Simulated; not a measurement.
# ZrCs2Br6, PBE: a self-consistent calculation at fixed positions

Program: an electronic-structure code (development build), plane waves with its own PAW datasets. The cell is a known structure type with other elements put in, at an estimated volume. It was generated, and needn't be a real material.

## Input

Lengths are in Å, energies in eV and positions fractional. Keys for the starting density, mixing and convergence are left out.

```yaml
crystal:
  lattice:
    - [0.0, 5.289049, 5.289049]
    - [5.289049, 0.0, 5.289049]
    - [5.289049, 5.289049, 0.0]
  atoms:
    - { symbol: Zr, position: [0.0, 0.0, 0.0] }
    - { symbol: Cs, position: [0.25, 0.25, 0.25] }
    - { symbol: Cs, position: [0.75, 0.75, 0.75] }
    - { symbol: Br, position: [0.76, 0.24, 0.24] }
    - { symbol: Br, position: [0.24, 0.76, 0.24] }
    - { symbol: Br, position: [0.24, 0.76, 0.76] }
    - { symbol: Br, position: [0.76, 0.24, 0.76] }
    - { symbol: Br, position: [0.24, 0.24, 0.76] }
    - { symbol: Br, position: [0.76, 0.76, 0.24] }
kpoints:
  mp_grid: { grid: [3, 3, 3], shift: [0.0, 0.0, 0.0] }
magnetization:
  spin_polarized: false
scf:
  occupations: { method: fermi_dirac, width: 0.0158 }
  lower_state_search: "off"
hamiltonian:
  pseudopotentials: { kind: paw }
  xc: pbe
basis:
  ecutwfc: 420
```

## Result

- Free energy: -32239.0360 eV per cell, -3582.1151 eV per atom (its zero depends on the PAW datasets)
- Energy extrapolated to zero smearing: -32239.0360 eV per cell
- Valence electrons: 72
- k-points at the start of the run: 4
- Spin: not polarised

Electrons near each atom are the smooth valence density's integral over a sphere (radii in Å: Zr 1.40, Cs 1.40, Br 1.40). The spheres may overlap, only waves up to 11 Å⁻¹ are summed, and the values aren't ionic charges.

| Atom | Electrons |
|---|---|
| Zr 1 | 10.15 |
| Cs 2 | 6.69 |
| Cs 3 | 6.69 |
| Br 4 | 6.16 |
| Br 5 | 6.16 |
| Br 6 | 6.16 |
| Br 7 | 6.16 |
| Br 8 | 6.16 |
| Br 9 | 6.16 |

Long-wave Fourier components of the smooth valence density, as its integral over the cell times exp(-iG·r), in electrons:

| h k l | d, Å | Re | Im |
|---|---|---|---|
| 0 0 1 | 6.107 | 11.8 | 0.00 |
| 0 1 0 | 6.107 | 11.8 | 0.00 |
| 1 0 0 | 6.107 | 11.8 | 0.00 |
| 1 1 1 | 6.107 | 11.8 | 0.00 |
| 0 1 1 | 5.289 | 7.73 | 0.00 |
| 1 0 1 | 5.289 | 7.73 | 0.00 |
| 1 1 0 | 5.289 | 7.73 | 0.00 |
| 0 1 -1 | 3.740 | 7.92 | 0.00 |
| 1 0 -1 | 3.740 | 7.92 | 0.00 |
| 1 1 2 | 3.740 | 7.92 | 0.00 |
| 1 2 1 | 3.740 | 7.92 | 0.00 |
| 1 -1 0 | 3.740 | 7.92 | 0.00 |
| 2 1 1 | 3.740 | 7.92 | 0.00 |
| 0 1 2 | 3.189 | 5.80 | 0.00 |

This state isn't known to be the ground state.
